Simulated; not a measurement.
# Zr2BiN2, PBE: a self-consistent calculation at fixed positions

Program: an electronic-structure code (development build), plane waves with its own PAW datasets. The cell is a known structure type with other elements put in, at an estimated volume. It was generated, and needn't be a real material.

## Input

Lengths are in Å, energies in eV and positions fractional. Keys for the starting density, mixing and convergence are left out.

```yaml
crystal:
  lattice:
    - [1.914529, 3.316059, 0.0]
    - [-1.914529, 3.316059, 0.0]
    - [0.0, 0.0, 6.810518]
  atoms:
    - { symbol: Zr, position: [0.6667, 0.6666, 0.2793] }
    - { symbol: Zr, position: [0.3333, 0.3334, 0.7207] }
    - { symbol: Bi, position: [0.0, 0.0, 0.0] }
    - { symbol: "N", position: [0.6667, 0.6666, 0.6287] }
    - { symbol: "N", position: [0.3333, 0.3334, 0.3713] }
kpoints:
  mp_grid: { grid: [5, 5, 3], shift: [0.0, 0.0, 0.0] }
magnetization:
  spin_polarized: false
scf:
  occupations: { method: fermi_dirac }
  lower_state_search: "off"
hamiltonian:
  pseudopotentials: { kind: paw }
  xc: pbe
basis:
  ecutwfc: 420
```

## Result

- Free energy: -21535.6762 eV per cell, -4307.1352 eV per atom (its zero depends on the PAW datasets)
- Energy extrapolated to zero smearing: -21535.6495 eV per cell
- Valence electrons: 49
- k-points at the start of the run: 24
- Spin: not polarised

Electrons near each atom are the smooth valence density's integral over a sphere (radii in Å: Zr 1.40, Bi 1.40, N 1.02). The spheres may overlap, only waves up to 11 Å⁻¹ are summed, and the values aren't ionic charges.

| Atom | Electrons |
|---|---|
| Zr 1 | 10.03 |
| Zr 2 | 10.03 |
| Bi 3 | 13.22 |
| N 4 | 4.76 |
| N 5 | 4.76 |

Long-wave Fourier components of the smooth valence density, as its integral over the cell times exp(-iG·r), in electrons:

| h k l | d, Å | Re | Im |
|---|---|---|---|
| 0 0 1 | 6.811 | 2.81 | 0.00 |
| 0 0 2 | 3.405 | -3.86 | 0.00 |
| 0 1 0 | 3.316 | -1.54 | 0.00 |
| 1 0 0 | 3.316 | -1.53 | 0.00 |
| 1 1 0 | 3.316 | -1.53 | 0.00 |
| 0 1 1 | 2.981 | 16.9 | 0.00 |
| 0 1 -1 | 2.981 | 5.75 | 0.00 |
| 1 0 1 | 2.981 | 16.9 | 0.00 |
| 1 0 -1 | 2.981 | 5.75 | 0.00 |
| 1 1 1 | 2.981 | 5.75 | 0.00 |
| 1 1 -1 | 2.981 | 16.9 | 0.00 |
| 0 1 2 | 2.376 | 11.9 | 0.00 |
| 0 1 -2 | 2.376 | 8.00 | 0.00 |
| 1 0 2 | 2.376 | 11.9 | 0.00 |

This state isn't known to be the ground state.
